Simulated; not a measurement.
# Ba2Cu3Br2Au4, a composed functional: a self-consistent calculation at fixed positions

Program: an electronic-structure code (development build), plane waves with its own PAW datasets. The cell is a known structure type with other elements put in, at an estimated volume. It was generated, and needn't be a real material.

## Input

Lengths are in Å, energies in eV and positions fractional. Keys for the starting density, mixing and convergence are left out.

```yaml
crystal:
  lattice:
    - [0.0, 5.980673, 0.0]
    - [5.980673, 0.0, 0.0]
    - [2.990336, 2.990336, -7.858539]
  atoms:
    - { symbol: Ba, position: [0.365, 0.365, 0.27] }
    - { symbol: Ba, position: [0.635, 0.635, 0.73] }
    - { symbol: Cu, position: [0.5, 0.0, 0.0] }
    - { symbol: Cu, position: [0.0, 0.5, 0.0] }
    - { symbol: Cu, position: [0.0, 0.0, 0.0] }
    - { symbol: Br, position: [0.75, 0.25, 0.5] }
    - { symbol: Br, position: [0.25, 0.75, 0.5] }
    - { symbol: Au, position: [0.25, 0.25, 0.0] }
    - { symbol: Au, position: [0.25, 0.75, 0.0] }
    - { symbol: Au, position: [0.75, 0.75, 0.0] }
    - { symbol: Au, position: [0.75, 0.25, 0.0] }
kpoints:
  mp_grid: { grid: [3, 3, 3], shift: [0.0, 0.0, 0.0] }
magnetization:
  spin_polarized: false
scf:
  occupations: { method: gaussian, width: 0.2066 }
  lower_state_search: "off"
hamiltonian:
  pseudopotentials: { kind: paw }
  xc: { exchange: slater, correlation: vwn5 }
basis:
  ecutwfc: 420
```

## Result

- Free energy: -88075.0783 eV per cell, -8006.8253 eV per atom (its zero depends on the PAW datasets)
- Energy extrapolated to zero smearing: -88075.0251 eV per cell
- Valence electrons: 167
- k-points at the start of the run: 6
- Spin: not polarised

Electrons near each atom are the smooth valence density's integral over a sphere (radii in Å: Ba 1.40, Cu 1.40, Br 1.40, Au 1.40). The spheres may overlap, only waves up to 11 Å⁻¹ are summed, and the values aren't ionic charges.

| Atom | Electrons |
|---|---|
| Ba 1 | 7.44 |
| Ba 2 | 7.44 |
| Cu 3 | 20.66 |
| Cu 4 | 20.66 |
| Cu 5 | 20.63 |
| Br 6 | 6.03 |
| Br 7 | 6.03 |
| Au 8 | 18.70 |
| Au 9 | 18.70 |
| Au 10 | 18.70 |
| Au 11 | 18.70 |

Long-wave Fourier components of the smooth valence density, as its integral over the cell times exp(-iG·r), in electrons:

| h k l | d, Å | Re | Im |
|---|---|---|---|
| 0 0 1 | 7.859 | 110 | 0.00 |
| 0 1 0 | 5.590 | 8.18 | 0.00 |
| 0 1 1 | 5.590 | 8.18 | 0.00 |
| 1 0 0 | 5.590 | 8.18 | 0.00 |
| 1 0 1 | 5.590 | 8.18 | 0.00 |
| 1 -1 0 | 4.229 | -14.5 | 0.00 |
| 1 1 1 | 4.229 | -14.5 | 0.00 |
| 0 1 2 | 3.941 | 24.4 | 0.00 |
| 0 1 -1 | 3.941 | 24.4 | 0.00 |
| 1 0 2 | 3.941 | 24.4 | 0.00 |
| 1 0 -1 | 3.941 | 24.4 | 0.00 |
| 0 0 2 | 3.929 | 104 | 0.00 |
| 1 -1 1 | 3.724 | -8.93 | 0.00 |
| 1 -1 -1 | 3.724 | -8.93 | 0.00 |

This state isn't known to be the ground state.
